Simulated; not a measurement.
# Na2As4In2K4, r2SCAN: a self-consistent calculation at fixed positions

Program: an electronic-structure code (development build), plane waves with its own PAW datasets. The cell is a slab in vacuum. It was generated, and needn't be a real material.

## Input

Lengths are in Å, energies in eV and positions fractional. Keys for the starting density, mixing and convergence are left out.

```yaml
crystal:
  lattice:
    - [6.732595, 0.0, 0.0]
    - [-3.530923, -13.222402, 0.0]
    - [0.0, 0.0, 20.33211934]
  atoms:
    - { symbol: Na, position: [0.249466, 0.054298, 0.42640062] }
    - { symbol: Na, position: [0.779448, 0.056241, 0.41805775] }
    - { symbol: As, position: [0.708353, 0.42777, 0.50928561] }
    - { symbol: As, position: [0.53767, 0.109033, 0.54263733] }
    - { symbol: As, position: [0.926405, 0.864855, 0.42382177] }
    - { symbol: As, position: [0.142087, 0.255238, 0.42469485] }
    - { symbol: In, position: [0.868079, 0.267241, 0.52396005] }
    - { symbol: In, position: [0.397708, 0.27319, 0.51967384] }
    - { symbol: K, position: [0.984696, 0.02474, 0.58194225] }
    - { symbol: K, position: [0.254186, 0.51302, 0.47322206] }
    - { symbol: K, position: [0.840142, 0.713802, 0.56741742] }
    - { symbol: K, position: [0.411408, 0.824138, 0.48147311] }
kpoints:
  mp_grid: { grid: [3, 2, 1], shift: [0.0, 0.0, 0.0] }
magnetization:
  spin_polarized: false
scf:
  occupations: { method: fermi_dirac }
  lower_state_search: "off"
hamiltonian:
  pseudopotentials: { kind: paw }
  xc: r2scan
efield:
  axis: 3
  dipole_correction: true
basis:
  ecutwfc: 500
```

## Result

- Free energy: -39830.4025 eV per cell, -3319.2002 eV per atom (its zero depends on the PAW datasets)
- Energy extrapolated to zero smearing: -39830.3578 eV per cell
- Valence electrons: 140
- k-points at the start of the run: 4
- Spin: not polarised

Electrons near each atom are the smooth valence density's integral over a sphere (radii in Å: Na 1.40, As 1.40, In 1.40, K 1.40). The spheres may overlap, only waves up to 11 Å⁻¹ are summed, and the values aren't ionic charges.

| Atom | Electrons |
|---|---|
| Na 1 | 8.26 |
| Na 2 | 8.22 |
| As 3 | 13.95 |
| As 4 | 13.97 |
| As 5 | 13.78 |
| As 6 | 13.97 |
| In 7 | 11.39 |
| In 8 | 11.50 |
| K 9 | 7.80 |
| K 10 | 7.79 |
| K 11 | 7.80 |
| K 12 | 7.81 |

Long-wave Fourier components of the smooth valence density, as the integral over the cell of the density times exp(-iG·r), in electrons:

| h k l | d, Å | Re | Im |
|---|---|---|---|
| 0 0 1 | 20.332 | -130 | -8.37 |
| 0 1 0 | 13.222 | 22.6 | -35.0 |
| 0 1 1 | 11.085 | -18.0 | 27.8 |
| 0 1 -1 | 11.085 | -18.6 | 39.5 |
| 0 0 2 | 10.166 | 103 | 13.6 |
| 0 1 2 | 8.059 | 5.48 | -19.8 |
| 0 1 -2 | 8.059 | 8.55 | -39.6 |
| 0 0 3 | 6.777 | -66.5 | -13.6 |
| 0 2 0 | 6.611 | -10.2 | 6.97 |
| 1 -1 0 | 6.543 | 14.4 | -9.04 |
| 1 0 0 | 6.505 | 9.29 | 9.31 |
| 0 2 1 | 6.287 | 17.2 | -7.60 |
| 0 2 -1 | 6.287 | 2.90 | -7.00 |
| 1 -1 1 | 6.229 | -3.24 | 0.50 |

This state isn't known to be the ground state.
